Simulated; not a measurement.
# FeCo, PBE: a self-consistent calculation at fixed positions

Program: an electronic-structure code (development build), plane waves with its own PAW datasets. The cell is a known structure type with other elements put in, then strained and with its atoms displaced. It was generated, and needn't be a real material.

## Input

Lengths are in Å, energies in eV and positions fractional. Keys for the starting density, mixing and convergence are left out.

```yaml
crystal:
  lattice:
    - [2.519946, 0.030939, 0.036955]
    - [0.030939, 2.496641, -0.008079]
    - [0.052259, -0.011425, 3.549522]
  atoms:
    - { symbol: Fe, position: [0.979412, 0.043896, 0.976906] }
    - { symbol: Co, position: [0.493054, 0.469055, 0.470506] }
kpoints:
  mp_grid: { grid: [7, 7, 5], shift: [0.0, 0.0, 0.0] }
magnetization:
  spin_polarized: false
scf:
  occupations: { method: fermi_dirac, width: 0.0157 }
  lower_state_search: "off"
hamiltonian:
  pseudopotentials: { kind: paw }
  xc: pbe
basis:
  ecutwfc: 420
```

## Result

- Free energy: -9606.1046 eV per cell, -4803.0523 eV per atom (its zero depends on the PAW datasets)
- Energy extrapolated to zero smearing: -9606.1032 eV per cell
- Valence electrons: 33
- k-points at the start of the run: 123
- Spin: not polarised

Electrons near each atom are the smooth valence density's integral over a sphere (radii in Å: Fe 1.40, Co 1.39). The spheres may overlap, only waves up to 11 Å⁻¹ are summed, and the values aren't ionic charges.

| Atom | Electrons |
|---|---|
| Fe 1 | 16.07 |
| Co 2 | 17.05 |

Long-wave Fourier components of the smooth valence density, as its integral over the cell times exp(-iG·r), in electrons:

| h k l | d, Å | Re | Im |
|---|---|---|---|
| 0 0 1 | 3.548 | -1.02 | -0.70 |
| 1 0 0 | 2.518 | -1.24 | 0.82 |
| 0 1 0 | 2.496 | -1.34 | -4.96 |
| 1 0 1 | 2.083 | 17.9 | 4.58 |
| 0 1 -1 | 2.048 | 17.5 | -3.39 |
| 0 1 1 | 2.035 | 17.4 | 2.47 |
| 1 0 -1 | 2.026 | 17.9 | -1.49 |
| 1 1 0 | 1.795 | 15.7 | 0.94 |
| 0 0 2 | 1.774 | 15.0 | 5.19 |
| 1 -1 0 | 1.751 | 14.9 | 1.59 |
| 1 1 1 | 1.612 | -0.49 | -3.17 |
| 1 1 -1 | 1.592 | -1.43 | -2.24 |
| 1 -1 1 | 1.587 | -2.10 | 3.08 |
| 1 -1 -1 | 1.555 | -0.96 | 4.02 |

This state isn't known to be the ground state.
